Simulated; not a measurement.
# BCl, BLYP: a self-consistent calculation at fixed positions

Program: an electronic-structure code (development build), plane waves with its own PAW datasets. The system is an isolated atom, molecule or cluster in a periodic box.

## Input

Lengths are in Å, energies in eV and positions fractional. Keys for the starting density, mixing and convergence are left out.

```yaml
crystal:
  lattice:
    - [10.958289, 0.0, 0.0]
    - [0.0, 10.958289, 0.0]
    - [0.0, 0.0, 10.958289]
  atoms:
    - { symbol: B, position: [0.5, 0.5, 0.41416773], spin: 1.0 }
    - { symbol: Cl, position: [0.5, 0.5, 0.58583227], spin: 1.0 }
kpoints:
  mp_grid: { grid: [1, 1, 1], shift: [0.0, 0.0, 0.0] }
magnetization:
  spin_polarized: true
scf:
  occupations: { method: fermi_dirac, width: 0.0144 }
hamiltonian:
  pseudopotentials: { kind: paw }
  xc: blyp
basis:
  ecutwfc: 420
```

## Result

- Free energy: -1239.1577 eV per cell, -619.5788 eV per atom (its zero depends on the PAW datasets)
- Energy extrapolated to zero smearing: -1239.1577 eV per cell
- Valence electrons: 10
- k-points at the start of the run: 1
- Spin: collinear, with every site's spin moment under 0.01 μB

Electrons near each atom are the smooth valence density's integral over a sphere (radii in Å: B 1.15, Cl 1.28). The spheres may overlap, only waves up to 11 Å⁻¹ are summed, and the values aren't ionic charges.

| Atom | Electrons |
|---|---|
| B 1 | 2.20 |
| Cl 2 | 6.19 |

Long-wave Fourier components of the smooth valence density, as its integral over the cell times exp(-iG·r), in electrons:

| h k l | d, Å | Re | Im |
|---|---|---|---|
| 0 0 1 | 10.958 | -8.01 | 1.94 |
| 0 1 0 | 10.958 | -9.41 | 0.00 |
| 1 0 0 | 10.958 | -9.41 | 0.00 |
| 0 1 1 | 7.749 | 7.54 | -1.85 |
| 0 1 -1 | 7.749 | 7.54 | 1.85 |
| 1 0 1 | 7.749 | 7.54 | -1.85 |
| 1 0 -1 | 7.749 | 7.54 | 1.85 |
| 1 1 0 | 7.749 | 8.86 | 0.00 |
| 1 -1 0 | 7.749 | 8.86 | 0.00 |
| 1 1 1 | 6.327 | -7.11 | 1.76 |
| 1 1 -1 | 6.327 | -7.11 | -1.76 |
| 1 -1 1 | 6.327 | -7.11 | 1.76 |
| 1 -1 -1 | 6.327 | -7.11 | -1.76 |
| 0 0 2 | 5.479 | 3.56 | -3.08 |

This state isn't known to be the ground state.
